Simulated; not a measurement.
# Rh3LaB2, PBEsol with spin-orbit coupling: a self-consistent calculation at fixed positions

Program: an electronic-structure code (development build), plane waves with its own PAW datasets. The cell is strained, with displaced atoms. It was generated, and needn't be a real material.

## Input

Lengths are in Å, energies in eV and positions fractional. Keys for the starting density, mixing and convergence are left out.

```yaml
crystal:
  lattice:
    - [5.453748, -0.005209, -0.001329]
    - [-2.731385, 4.738515, 0.000446]
    - [-0.000761, -0.000144, 3.135299]
  atoms:
    - { symbol: Rh, position: [0.4687, 0.970519, 0.446485], spin: 1, spin_axis: [-0.71793, -0.24909, -0.65002] }
    - { symbol: Rh, position: [0.511356, 0.491114, 0.514857], spin: 1, spin_axis: [-0.71793, -0.24909, -0.65002] }
    - { symbol: Rh, position: [0.974478, 0.476077, 0.463288], spin: 1, spin_axis: [-0.71793, -0.24909, -0.65002] }
    - { symbol: La, position: [0.993806, 0.024012, 0.996263] }
    - { symbol: B, position: [0.303728, 0.605808, 0.136415] }
    - { symbol: B, position: [0.723458, 0.375984, 0.891604] }
kpoints:
  mp_grid: { grid: [4, 4, 6], shift: [0.0, 0.5, 0.0] }
magnetization:
  noncollinear: true
  spin_orbit: true
scf:
  occupations: { method: gaussian, width: 0.1582 }
hamiltonian:
  pseudopotentials: { kind: paw_fr }
  xc: pbesol
basis:
  ecutwfc: 420
```

## Result

- Free energy: -25494.5167 eV per cell, -4249.0861 eV per atom (its zero depends on the PAW datasets)
- Energy extrapolated to zero smearing: -25494.4996 eV per cell
- Valence electrons: 68
- k-points at the start of the run: 96
- Spin: spinor wavefunctions, with every site's spin moment under 0.01 μB

Electrons near each atom are the smooth valence density's integral over a sphere (radii in Å: Rh 1.40, La 1.40, B 1.15). The spheres may overlap, only waves up to 11 Å⁻¹ are summed, and the values aren't ionic charges.

| Atom | Electrons |
|---|---|
| Rh 1 | 16.50 |
| Rh 2 | 16.81 |
| Rh 3 | 17.18 |
| La 4 | 8.41 |
| B 5 | 3.45 |
| B 6 | 3.50 |

Long-wave Fourier components of the smooth valence density, as its integral over the cell times exp(-iG·r), in electrons:

| h k l | d, Å | Re | Im |
|---|---|---|---|
| 0 1 0 | 4.736 | -10.3 | -1.55 |
| 1 -1 0 | 4.730 | -9.08 | -0.44 |
| 1 0 0 | 4.722 | -7.88 | 0.87 |
| 0 0 1 | 3.135 | -25.9 | -5.29 |
| 1 -2 0 | 2.735 | -4.50 | 2.86 |
| 1 1 0 | 2.730 | -3.55 | -7.34 |
| 2 -1 0 | 2.727 | -4.42 | 2.51 |
| 0 1 -1 | 2.614 | 10.3 | 1.22 |
| 0 1 1 | 2.614 | 12.9 | -1.95 |
| 1 -1 -1 | 2.614 | 9.63 | -4.18 |
| 1 -1 1 | 2.613 | 12.5 | 8.01 |
| 1 0 -1 | 2.613 | 13.5 | -0.40 |
| 1 0 1 | 2.611 | 9.86 | 0.18 |
| 0 2 0 | 2.368 | 26.5 | 5.86 |

This state isn't known to be the ground state.
